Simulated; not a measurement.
# PbCu6O8H, r2SCAN: a self-consistent calculation at fixed positions

Program: an electronic-structure code (development build), plane waves with its own PAW datasets. The cell is a crystal's, with a point defect. It was generated, and needn't be a real material.

## Input

Lengths are in Å, energies in eV and positions fractional. Keys for the starting density, mixing and convergence are left out.

```yaml
crystal:
  lattice:
    - [-0.007389, 4.564904, 4.770029]
    - [4.727463, 0.111446, 4.651194]
    - [4.921928, 4.640533, -0.083018]
  atoms:
    - { symbol: Pb, position: [0.98805, 0.021224, 0.008129] }
    - { symbol: Cu, position: [0.525837, 0.008971, 0.988848] }
    - { symbol: Cu, position: [0.514159, 0.020856, 0.483773] }
    - { symbol: Cu, position: [0.993856, 0.497439, 0.504393] }
    - { symbol: Cu, position: [0.988937, 0.489067, 0.012124] }
    - { symbol: Cu, position: [0.514353, 0.479786, 0.0159] }
    - { symbol: Cu, position: [0.975412, 0.011196, 0.519039] }
    - { symbol: O, position: [0.147006, 0.175002, 0.137893] }
    - { symbol: O, position: [0.436066, 0.847551, 0.874653] }
    - { symbol: O, position: [0.182592, 0.13479, 0.552148] }
    - { symbol: O, position: [0.876424, 0.418252, 0.841783] }
    - { symbol: O, position: [0.572211, 0.155957, 0.153615] }
    - { symbol: O, position: [0.857448, 0.857713, 0.854044] }
    - { symbol: O, position: [0.134976, 0.55976, 0.167769] }
    - { symbol: O, position: [0.885253, 0.83482, 0.433045] }
    - { symbol: H, position: [0.598276, 0.602596, 0.331594] }
kpoints:
  mp_grid: { grid: [4, 4, 3], shift: [0.0, 0.0, 0.0] }
magnetization:
  spin_polarized: false
scf:
  occupations: { method: fermi_dirac }
  lower_state_search: "off"
hamiltonian:
  pseudopotentials: { kind: paw }
  xc: r2scan
basis:
  ecutwfc: 500
```

## Result

- Free energy: -56259.2307 eV per cell, -3516.2019 eV per atom (its zero depends on the PAW datasets)
- Energy extrapolated to zero smearing: -56259.0869 eV per cell
- Valence electrons: 177
- k-points at the start of the run: 26
- Spin: not polarised

Electrons near each atom are the smooth valence density's integral over a sphere (radii in Å: Pb 1.40, Cu 1.40, O 0.95, H 0.66). The spheres may overlap, only waves up to 11 Å⁻¹ are summed, and the values aren't ionic charges.

| Atom | Electrons |
|---|---|
| Pb 1 | 11.94 |
| Cu 2 | 18.81 |
| Cu 3 | 19.07 |
| Cu 4 | 19.28 |
| Cu 5 | 19.44 |
| Cu 6 | 19.18 |
| Cu 7 | 18.75 |
| O 8 | 5.69 |
| O 9 | 5.58 |
| O 10 | 5.65 |
| O 11 | 5.71 |
| O 12 | 5.78 |
| O 13 | 5.68 |
| O 14 | 5.59 |
| O 15 | 5.69 |
| H 16 | 0.51 |

Long-wave Fourier components of the smooth valence density, as the integral over the cell of the density times exp(-iG·r), in electrons:

| h k l | d, Å | Re | Im |
|---|---|---|---|
| 0 0 1 | 5.563 | 20.2 | -3.60 |
| 1 0 0 | 5.445 | 21.1 | 10.2 |
| 1 1 1 | 5.444 | 21.0 | -1.98 |
| 0 1 0 | 5.271 | 18.8 | -9.55 |
| 0 1 1 | 4.822 | -32.2 | 2.03 |
| 1 1 0 | 4.749 | -33.8 | 5.28 |
| 1 0 1 | 4.544 | -32.6 | 5.54 |
| 1 0 -1 | 3.458 | -19.2 | -1.08 |
| 1 1 2 | 3.376 | -19.5 | -5.40 |
| 1 2 1 | 3.314 | -19.0 | -1.45 |
| 2 1 1 | 3.298 | -19.3 | -3.67 |
| 0 1 -1 | 3.269 | -18.2 | -7.14 |
| 1 -1 0 | 3.243 | -20.2 | 1.38 |
| 0 1 2 | 2.954 | -3.76 | 0.06 |

This state isn't known to be the ground state.
